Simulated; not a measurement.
# S2, a composed functional: a self-consistent calculation at fixed positions

Program: an electronic-structure code (development build), plane waves with its own PAW datasets. The system is an isolated atom, molecule or cluster in a periodic box.

## Input

Lengths are in Å, energies in eV and positions fractional. Keys for the starting density, mixing and convergence are left out.

```yaml
crystal:
  lattice:
    - [12.439388, 0.0, 0.0]
    - [0.0, 12.439388, 0.0]
    - [0.0, 0.0, 12.439388]
  atoms:
    - { symbol: S, position: [0.5, 0.5, 0.432117912], spin: 2.0 }
    - { symbol: S, position: [0.5, 0.5, 0.567882088] }
kpoints:
  mp_grid: { grid: [1, 1, 1], shift: [0.0, 0.0, 0.0] }
magnetization:
  spin_polarized: true
scf:
  occupations: { method: fermi_dirac, width: 0.058 }
hamiltonian:
  pseudopotentials: { kind: paw }
  xc: { exchange: { b88: 0.19, rpbe: 0.81 }, correlation: pbesol }
basis:
  ecutwfc: 420
```

## Result

- Free energy: -1814.5501 eV per cell, -907.2751 eV per atom (its zero depends on the PAW datasets)
- Energy extrapolated to zero smearing: -1814.5501 eV per cell
- Valence electrons: 12
- k-points at the start of the run: 1
- Spin: collinear
- Total spin moment of the cell: about 2.0 μB

Electrons near each atom are the smooth valence density's integral over a sphere (radii in Å: S 1.32). The spheres may overlap, only waves up to 11 Å⁻¹ are summed, and the values aren't ionic charges. The spin moments are the program's own, from other spheres that don't overlap.

| Atom | Electrons | Spin moment, μB |
|---|---|---|
| S 1 | 5.81 | 0.29 |
| S 2 | 5.81 | 0.29 |

Long-wave Fourier components of the smooth valence density, as its integral over the cell times exp(-iG·r), in electrons:

| h k l | d, Å | Re | Im |
|---|---|---|---|
| 0 0 1 | 12.439 | -10.4 | 0.00 |
| 0 1 0 | 12.439 | -11.4 | 0.00 |
| 1 0 0 | 12.439 | -11.4 | 0.00 |
| 0 1 1 | 8.796 | 9.86 | 0.00 |
| 0 1 -1 | 8.796 | 9.86 | 0.00 |
| 1 0 1 | 8.796 | 9.86 | 0.00 |
| 1 0 -1 | 8.796 | 9.86 | 0.00 |
| 1 1 0 | 8.796 | 10.8 | 0.00 |
| 1 -1 0 | 8.796 | 10.8 | 0.00 |
| 1 1 1 | 7.182 | -9.38 | 0.00 |
| 1 1 -1 | 7.182 | -9.38 | 0.00 |
| 1 -1 1 | 7.182 | -9.38 | 0.00 |
| 1 -1 -1 | 7.182 | -9.38 | 0.00 |
| 0 0 2 | 6.220 | 6.44 | 0.00 |

This state isn't known to be the ground state.
